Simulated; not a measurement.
# LaTe, a composed functional: a self-consistent calculation at fixed positions

Program: an electronic-structure code (development build), plane waves with its own PAW datasets. The cell is a known structure type with other elements put in, then strained and with its atoms displaced. It was generated, and needn't be a real material.

## Input

Lengths are in Å, energies in eV and positions fractional. Keys for the starting density, mixing and convergence are left out.

```yaml
crystal:
  lattice:
    - [-0.001877, 3.216712, 3.21212]
    - [3.213355, 0.001669, 3.208574]
    - [3.217485, 3.217295, -0.00246]
  atoms:
    - { symbol: La, position: [0.053064, 0.960366, 0.873676] }
    - { symbol: Te, position: [0.532377, 0.459443, 0.575741] }
kpoints:
  mp_grid: { grid: [5, 5, 5], shift: [0.0, 0.0, 0.5] }
magnetization:
  spin_polarized: false
scf:
  occupations: { method: fermi_dirac }
  lower_state_search: "off"
hamiltonian:
  pseudopotentials: { kind: paw }
  xc:
    exchange: { pbe: { weight: 1.0, kappa: 1.084, mu: 0.1459 } }
    correlation: pbe
basis:
  ecutwfc: 420
```

## Result

- Free energy: -13092.6134 eV per cell, -6546.3067 eV per atom (its zero depends on the PAW datasets)
- Energy extrapolated to zero smearing: -13092.5808 eV per cell
- Valence electrons: 27
- k-points at the start of the run: 63
- Spin: not polarised

Electrons near each atom are the smooth valence density's integral over a sphere (radii in Å: La 1.40, Te 1.40). The spheres may overlap, only waves up to 11 Å⁻¹ are summed, and the values aren't ionic charges.

| Atom | Electrons |
|---|---|
| La 1 | 8.44 |
| Te 2 | 14.43 |

Long-wave Fourier components of the smooth valence density, as its integral over the cell times exp(-iG·r), in electrons:

| h k l | d, Å | Re | Im |
|---|---|---|---|
| 0 0 1 | 3.715 | -6.04 | 9.07 |
| 1 0 0 | 3.714 | -5.73 | 0.45 |
| 1 1 1 | 3.711 | -5.97 | 8.21 |
| 0 1 0 | 3.708 | -5.47 | -1.46 |
| 0 1 1 | 3.216 | 11.9 | 1.65 |
| 1 0 1 | 3.216 | 11.7 | -4.27 |
| 1 1 0 | 3.212 | 14.4 | 0.13 |
| 1 1 2 | 2.275 | 4.52 | -3.34 |
| 1 0 -1 | 2.275 | 7.72 | -0.08 |
| 1 -1 0 | 2.273 | 7.96 | -4.21 |
| 2 1 1 | 2.273 | 7.74 | -3.34 |
| 0 1 -1 | 2.272 | 7.12 | 3.57 |
| 1 2 1 | 2.271 | 8.17 | 0.59 |
| 0 1 2 | 1.941 | -4.67 | 4.94 |

This state isn't known to be the ground state.
